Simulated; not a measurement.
# KTe2PS4, PBE: a self-consistent calculation at fixed positions

Program: an electronic-structure code (development build), plane waves with its own PAW datasets. The cell is a known structure type with other elements put in, then strained and with its atoms displaced. It was generated, and needn't be a real material.

## Input

Lengths are in Å, energies in eV and positions fractional. Keys for the starting density, mixing and convergence are left out.

```yaml
crystal:
  lattice:
    - [-3.436984, 3.26576, 4.219577]
    - [3.401201, -3.275529, 4.198411]
    - [3.47795, 3.316495, -4.227526]
  atoms:
    - { symbol: K, position: [0.482742, 0.478567, 0.987137] }
    - { symbol: Te, position: [0.729175, 0.242373, 0.493384] }
    - { symbol: Te, position: [0.240669, 0.718508, 0.472136] }
    - { symbol: P, position: [0.976164, 0.974675, 0.046943] }
    - { symbol: S, position: [0.331309, 0.351563, 0.376223] }
    - { symbol: S, position: [0.643252, 0.053074, 0.955534] }
    - { symbol: S, position: [0.963448, 0.003945, 0.658989] }
    - { symbol: S, position: [0.976571, 0.674602, 0.976402] }
kpoints:
  mp_grid: { grid: [4, 4, 4], shift: [0.0, 0.5, 0.5] }
magnetization:
  spin_polarized: false
scf:
  occupations: { method: fermi_dirac }
  lower_state_search: "off"
hamiltonian:
  pseudopotentials: { kind: paw }
  xc: pbe
basis:
  ecutwfc: 420
```

## Result

- Free energy: -19859.7609 eV per cell, -2482.4701 eV per atom (its zero depends on the PAW datasets)
- Energy extrapolated to zero smearing: -19859.7025 eV per cell
- Valence electrons: 70
- k-points at the start of the run: 32
- Spin: not polarised

Electrons near each atom are the smooth valence density's integral over a sphere (radii in Å: K 1.40, Te 1.40, P 1.39, S 1.32). The spheres may overlap, only waves up to 11 Å⁻¹ are summed, and the values aren't ionic charges.

| Atom | Electrons |
|---|---|
| K 1 | 7.85 |
| Te 2 | 14.11 |
| Te 3 | 14.14 |
| P 4 | 5.52 |
| S 5 | 5.47 |
| S 6 | 5.44 |
| S 7 | 5.27 |
| S 8 | 5.87 |

Long-wave Fourier components of the smooth valence density, as its integral over the cell times exp(-iG·r), in electrons:

| h k l | d, Å | Re | Im |
|---|---|---|---|
| 1 0 -1 | 5.349 | 4.44 | 2.42 |
| 0 1 0 | 5.304 | -1.35 | -1.88 |
| 0 1 -1 | 5.191 | 0.45 | -0.28 |
| 1 0 0 | 5.179 | -0.64 | 0.97 |
| 0 0 1 | 4.785 | -12.1 | -0.63 |
| 1 -1 0 | 4.727 | -11.4 | 0.35 |
| 1 1 -1 | 4.209 | -19.5 | 0.12 |
| 1 -1 -1 | 3.439 | 21.0 | -4.43 |
| 1 -1 1 | 3.291 | 20.0 | -1.12 |
| 1 1 -2 | 3.172 | 26.3 | 10.9 |
| 2 0 -1 | 3.150 | 26.3 | -4.27 |
| 1 1 0 | 3.148 | 24.8 | 14.2 |
| 0 2 -1 | 3.137 | 22.3 | -4.24 |
| 1 0 -2 | 2.887 | -8.17 | 6.87 |

This state isn't known to be the ground state.
